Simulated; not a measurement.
# Mo2Cl6, a composed functional: a self-consistent calculation at fixed positions

Program: an electronic-structure code (development build), plane waves with its own PAW datasets. The cell is strained, with displaced atoms. It was generated, and needn't be a real material. It carries a charge of +1 e.

## Input

Lengths are in Å, energies in eV and positions fractional. Keys for the starting density, mixing and convergence are left out.

```yaml
crystal:
  lattice:
    - [2.99862, 4.823825, 0.007868]
    - [3.033357, -4.845541, -0.023092]
    - [4.105323, -0.033751, -5.933126]
  atoms:
    - { symbol: Mo, position: [0.137666, 0.855212, 0.011415] }
    - { symbol: Mo, position: [0.854043, 0.142644, 0.011987] }
    - { symbol: Cl, position: [0.664662, 0.323107, 0.77006] }
    - { symbol: Cl, position: [0.65699, 0.316631, 0.238673] }
    - { symbol: Cl, position: [0.317373, 0.680086, 0.215951] }
    - { symbol: Cl, position: [0.334082, 0.678619, 0.775558] }
    - { symbol: Cl, position: [0.971865, 0.985417, 0.7319] }
    - { symbol: Cl, position: [0.966879, 0.992323, 0.278064] }
kpoints:
  mp_grid: { grid: [2, 2, 2], shift: [0, 0, 0] }
magnetization:
  spin_polarized: false
scf:
  occupations: { method: fermi_dirac }
hamiltonian:
  pseudopotentials: { kind: paw }
  xc:
    exchange: pbe
    correlation: pbe
    exx: { coeff: 0.48, omega: 0.16 }
total_charge: 1
basis:
  ecutwfc: 420
```

## Result

The hybrid ran on the mesh above. Its free energy and density were then corrected to a 4×4×3 mesh, by adding the change that a PBE run showed between the two meshes.

- Free energy: -16416.1904 eV per cell, -2052.0238 eV per atom (its zero depends on the PAW datasets)
- Valence electrons: 69
- k-points at the start of the run: 8
- Spin: not polarised

Electrons near each atom are the smooth valence density's integral over a sphere (radii in Å: Mo 1.40, Cl 1.28). The spheres may overlap, only waves up to 11 Å⁻¹ are summed, and the values aren't ionic charges.

| Atom | Electrons |
|---|---|
| Mo 1 | 12.40 |
| Mo 2 | 12.39 |
| Cl 3 | 6.23 |
| Cl 4 | 6.24 |
| Cl 5 | 6.33 |
| Cl 6 | 6.22 |
| Cl 7 | 6.20 |
| Cl 8 | 6.31 |

Long-wave Fourier components of the smooth valence density, as the integral over the cell of the density times exp(-iG·r), in electrons:

| h k l | d, Å | Re | Im |
|---|---|---|---|
| 0 0 1 | 5.923 | 24.7 | -1.51 |
| 0 1 1 | 4.955 | 9.99 | -0.20 |
| 1 0 1 | 4.917 | 10.3 | -1.90 |
| 1 -1 0 | 4.835 | -6.27 | 0.66 |
| 0 1 0 | 4.411 | 13.9 | 0.73 |
| 1 0 0 | 4.403 | 12.5 | 1.80 |
| 1 -1 -1 | 3.757 | -6.52 | -0.62 |
| 1 -1 1 | 3.733 | -6.54 | 1.22 |
| 0 1 2 | 3.389 | 9.86 | -1.23 |
| 1 0 2 | 3.368 | 9.53 | -2.45 |
| 1 1 1 | 2.965 | 16.5 | -0.76 |
| 0 0 2 | 2.961 | -4.62 | -1.83 |
| 1 0 -1 | 2.901 | 7.39 | 0.37 |
| 0 1 -1 | 2.898 | 7.54 | 1.37 |

This state isn't known to be the ground state.
